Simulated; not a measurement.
# Sr2MnO4, HSE06: a self-consistent calculation at fixed positions

Program: an electronic-structure code (development build), plane waves with its own PAW datasets. The cell is strained, with displaced atoms. It was generated, and needn't be a real material.

## Input

Lengths are in Å, energies in eV and positions fractional. Keys for the starting density, mixing and convergence are left out.

```yaml
crystal:
  lattice:
    - [-0.037483, 3.820403, 0.05045]
    - [3.8648, -0.037483, -0.025734]
    - [1.956115, 1.808224, -6.3533]
  atoms:
    - { symbol: Sr, position: [0.333959, 0.364988, 0.300657] }
    - { symbol: Sr, position: [0.636533, 0.646372, 0.733213] }
    - { symbol: Mn, position: [0.986162, 0.965425, 0.985503] }
    - { symbol: O, position: [0.549137, 0.046784, 0.975727] }
    - { symbol: O, position: [0.030647, 0.50826, 0.012959] }
    - { symbol: O, position: [0.121344, 0.172576, 0.661333] }
    - { symbol: O, position: [0.812047, 0.832626, 0.303497] }
kpoints:
  mp_grid: { grid: [3, 3, 2], shift: [0, 0, 0] }
magnetization:
  spin_polarized: false
scf:
  occupations: { method: fermi_dirac }
hamiltonian:
  pseudopotentials: { kind: paw }
  xc: hse06
basis:
  ecutwfc: 420
```

## Result

The hybrid ran on the mesh above. Its free energy and density were then corrected to a 5×5×3 mesh, by adding the change that a PBE run showed between the two meshes.

- Free energy: -13263.5181 eV per cell, -1894.7883 eV per atom (its zero depends on the PAW datasets)
- Valence electrons: 59
- k-points at the start of the run: 10
- Spin: not polarised

Electrons near each atom are the smooth valence density's integral over a sphere (radii in Å: Sr 1.40, Mn 1.40, O 0.95). The spheres may overlap, only waves up to 11 Å⁻¹ are summed, and the values aren't ionic charges.

| Atom | Electrons |
|---|---|
| Sr 1 | 8.12 |
| Sr 2 | 8.12 |
| Mn 3 | 15.85 |
| O 4 | 5.79 |
| O 5 | 5.76 |
| O 6 | 5.66 |
| O 7 | 5.63 |

Long-wave Fourier components of the smooth valence density, as its integral over the cell times exp(-iG·r), in electrons:

| h k l | d, Å | Re | Im |
|---|---|---|---|
| 0 0 1 | 6.364 | 16.4 | 1.41 |
| 0 1 1 | 3.711 | 9.63 | 5.06 |
| 1 0 0 | 3.684 | 10.4 | 2.15 |
| 0 1 0 | 3.684 | 8.52 | 1.44 |
| 1 0 1 | 3.632 | 8.10 | 3.16 |
| 0 0 2 | 3.182 | 4.53 | 3.19 |
| 1 0 -1 | 2.876 | 9.56 | 2.18 |
| 0 1 2 | 2.875 | 8.23 | 1.13 |
| 0 1 -1 | 2.838 | 8.38 | 0.92 |
| 1 0 2 | 2.802 | 8.53 | -3.38 |
| 1 -1 0 | 2.743 | 17.7 | 2.37 |
| 1 1 1 | 2.690 | 17.2 | 9.02 |
| 1 -1 -1 | 2.545 | -3.74 | -1.90 |
| 1 -1 1 | 2.494 | -3.59 | -1.40 |

This state isn't known to be the ground state.
